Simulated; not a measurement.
# Lu2Se4Hg, PBE: a self-consistent calculation at fixed positions

Program: an electronic-structure code (development build), plane waves with its own PAW datasets. The cell is a known structure type with other elements put in, at an estimated volume. It was generated, and needn't be a real material.

## Input

Lengths are in Å, energies in eV and positions fractional. Keys for the starting density, mixing and convergence are left out.

```yaml
crystal:
  lattice:
    - [0.0, 5.963234, 0.0]
    - [5.963234, 0.0, 0.0]
    - [2.981617, 2.981617, -6.013888]
  atoms:
    - { symbol: Lu, position: [0.75, 0.25, 0.5] }
    - { symbol: Se, position: [0.375, 0.375, 0.75] }
    - { symbol: Se, position: [0.625, 0.125, 0.25] }
    - { symbol: Se, position: [0.875, 0.875, 0.75] }
    - { symbol: Se, position: [0.125, 0.625, 0.25] }
    - { symbol: Hg, position: [0.0, 0.0, 0.0] }
    - { symbol: Lu, position: [0.5, 0.5, 0.0] }
kpoints:
  mp_grid: { grid: [4, 4, 3], shift: [0.5, 0.5, 0.0] }
magnetization:
  spin_polarized: false
scf:
  occupations: { method: fermi_dirac, width: 0.0398 }
  lower_state_search: "off"
hamiltonian:
  pseudopotentials: { kind: paw }
  xc: pbe
basis:
  ecutwfc: 420
```

## Result

- Free energy: -65161.8509 eV per cell, -9308.8358 eV per atom (its zero depends on the PAW datasets)
- Energy extrapolated to zero smearing: -65161.8509 eV per cell
- Valence electrons: 134
- k-points at the start of the run: 24
- Spin: not polarised

Electrons near each atom are the smooth valence density's integral over a sphere (radii in Å: Lu 1.40, Se 1.40, Hg 1.40). The spheres may overlap, only waves up to 11 Å⁻¹ are summed, and the values aren't ionic charges.

| Atom | Electrons |
|---|---|
| Lu 1 | 23.08 |
| Se 2 | 15.26 |
| Se 3 | 15.26 |
| Se 4 | 15.26 |
| Se 5 | 15.26 |
| Hg 6 | 18.69 |
| Lu 7 | 23.07 |

Long-wave Fourier components of the smooth valence density, as its integral over the cell times exp(-iG·r), in electrons:

| h k l | d, Å | Re | Im |
|---|---|---|---|
| 0 0 1 | 6.014 | 17.5 | 0.00 |
| 0 1 0 | 5.343 | -4.67 | -21.5 |
| 0 1 1 | 5.343 | -4.67 | 21.5 |
| 1 0 0 | 5.343 | -4.67 | 21.5 |
| 1 0 1 | 5.343 | -4.67 | -21.5 |
| 1 1 1 | 4.217 | 15.3 | 0.00 |
| 1 -1 0 | 4.217 | 15.3 | 0.00 |
| 1 1 0 | 3.453 | 50.8 | 47.7 |
| 1 1 2 | 3.453 | 50.8 | -47.7 |
| 1 -1 1 | 3.453 | 50.8 | 47.7 |
| 1 -1 -1 | 3.453 | 50.8 | -47.7 |
| 0 1 2 | 3.327 | -4.69 | -18.0 |
| 0 1 -1 | 3.327 | -4.69 | 18.0 |
| 1 0 2 | 3.327 | -4.69 | 18.0 |

This state isn't known to be the ground state.
